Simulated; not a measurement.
# B2Os3Lu, PBE: a self-consistent calculation at fixed positions

Program: an electronic-structure code (development build), plane waves with its own PAW datasets. The cell is strained, with displaced atoms. It was generated, and needn't be a real material.

## Input

Lengths are in Å, energies in eV and positions fractional. Keys for the starting density, mixing and convergence are left out.

```yaml
crystal:
  lattice:
    - [5.438905, 0.022951, -0.150451]
    - [-2.699576, 4.67862, 0.079203]
    - [-0.084506, 0.002579, 3.093372]
  atoms:
    - { symbol: B, position: [0.319777, 0.649425, 0.003924] }
    - { symbol: B, position: [0.693931, 0.362148, 0.002556] }
    - { symbol: Os, position: [0.52694, 0.006608, 0.469354] }
    - { symbol: Os, position: [0.538944, 0.48674, 0.522934] }
    - { symbol: Os, position: [0.984028, 0.522346, 0.540858] }
    - { symbol: Lu, position: [0.997339, 0.944605, 0.101218] }
kpoints:
  mp_grid: { grid: [4, 4, 6], shift: [0.5, 0.0, 0.5] }
magnetization:
  spin_polarized: false
scf:
  occupations: { method: fermi_dirac }
  lower_state_search: "off"
hamiltonian:
  pseudopotentials: { kind: paw }
  xc: pbe
basis:
  ecutwfc: 420
```

## Result

- Free energy: -49196.9143 eV per cell, -8199.4857 eV per atom (its zero depends on the PAW datasets)
- Energy extrapolated to zero smearing: -49196.8467 eV per cell
- Valence electrons: 79
- k-points at the start of the run: 48
- Spin: not polarised

Electrons near each atom are the smooth valence density's integral over a sphere (radii in Å: B 1.15, Os 1.40, Lu 1.40). The spheres may overlap, only waves up to 11 Å⁻¹ are summed, and the values aren't ionic charges.

| Atom | Electrons |
|---|---|
| B 1 | 3.06 |
| B 2 | 3.85 |
| Os 3 | 15.13 |
| Os 4 | 15.55 |
| Os 5 | 15.67 |
| Lu 6 | 23.19 |

Long-wave Fourier components of the smooth valence density, as its integral over the cell times exp(-iG·r), in electrons:

| h k l | d, Å | Re | Im |
|---|---|---|---|
| 1 0 0 | 4.719 | 7.26 | 6.91 |
| 0 1 0 | 4.690 | 4.67 | 7.47 |
| 1 -1 0 | 4.684 | 4.97 | -12.3 |
| 0 0 1 | 3.090 | -10.5 | -8.55 |
| 1 1 0 | 2.720 | 9.12 | 6.30 |
| 2 -1 0 | 2.716 | 10.8 | -5.72 |
| 1 -2 0 | 2.700 | 6.70 | -3.01 |
| 1 0 -1 | 2.642 | 19.5 | 3.33 |
| 1 -1 -1 | 2.639 | 20.6 | 7.49 |
| 0 1 1 | 2.583 | 20.8 | -9.07 |
| 0 1 -1 | 2.578 | 14.8 | 17.4 |
| 1 0 1 | 2.531 | 18.6 | -10.3 |
| 1 -1 1 | 2.524 | 15.9 | -8.87 |
| 2 0 0 | 2.359 | 32.1 | -3.46 |

This state isn't known to be the ground state.
